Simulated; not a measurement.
# C2Cs2Pd, r2SCAN: a self-consistent calculation at fixed positions

Program: an electronic-structure code (development build), plane waves with its own PAW datasets. The cell is a known structure type with other elements put in, at an estimated volume. It was generated, and needn't be a real material.

## Input

Lengths are in Å, energies in eV and positions fractional. Keys for the starting density, mixing and convergence are left out.

```yaml
crystal:
  lattice:
    - [5.60472, 0.0, 0.0]
    - [-2.80236, 4.85383, 0.0]
    - [0.0, 0.0, 5.205826]
  atoms:
    - { symbol: C, position: [0.0, 0.0, 0.3795] }
    - { symbol: C, position: [0.0, 0.0, 0.6205] }
    - { symbol: Cs, position: [0.3333, 0.6667, 0.2683] }
    - { symbol: Cs, position: [0.6667, 0.3333, 0.7317] }
    - { symbol: Pd, position: [0.0, 0.0, 0.0] }
kpoints:
  mp_grid: { grid: [4, 4, 4], shift: [0.0, 0.0, 0.0] }
magnetization:
  spin_polarized: false
scf:
  occupations: { method: fermi_dirac, width: 0.0834 }
  lower_state_search: "off"
hamiltonian:
  pseudopotentials: { kind: paw }
  xc: r2scan
basis:
  ecutwfc: 500
```

## Result

- Free energy: -18861.1612 eV per cell, -3772.2322 eV per atom (its zero depends on the PAW datasets)
- Energy extrapolated to zero smearing: -18861.1612 eV per cell
- Valence electrons: 44
- k-points at the start of the run: 24
- Spin: not polarised

Electrons near each atom are the smooth valence density's integral over a sphere (radii in Å: C 1.06, Cs 1.40, Pd 1.40). The spheres may overlap, only waves up to 11 Å⁻¹ are summed, and the values aren't ionic charges.

| Atom | Electrons |
|---|---|
| C 1 | 4.33 |
| C 2 | 4.33 |
| Cs 3 | 6.70 |
| Cs 4 | 6.70 |
| Pd 5 | 17.66 |

Long-wave Fourier components of the smooth valence density, as its integral over the cell times exp(-iG·r), in electrons:

| h k l | d, Å | Re | Im |
|---|---|---|---|
| 0 0 1 | 5.206 | 9.18 | 0.00 |
| 0 1 0 | 4.854 | 16.3 | 0.00 |
| 1 0 0 | 4.854 | 16.3 | 0.00 |
| 1 -1 0 | 4.854 | 16.3 | 0.00 |
| 0 1 1 | 3.550 | 16.5 | 0.00 |
| 0 1 -1 | 3.550 | 2.65 | 0.00 |
| 1 0 1 | 3.550 | 2.65 | 0.00 |
| 1 0 -1 | 3.550 | 16.5 | 0.00 |
| 1 -1 1 | 3.550 | 16.5 | 0.00 |
| 1 -1 -1 | 3.550 | 2.65 | 0.00 |
| 1 1 0 | 2.802 | 20.3 | 0.00 |
| 1 -2 0 | 2.802 | 20.3 | 0.00 |
| 2 -1 0 | 2.802 | 20.3 | 0.00 |
| 0 0 2 | 2.603 | 6.53 | 0.00 |

This state isn't known to be the ground state.
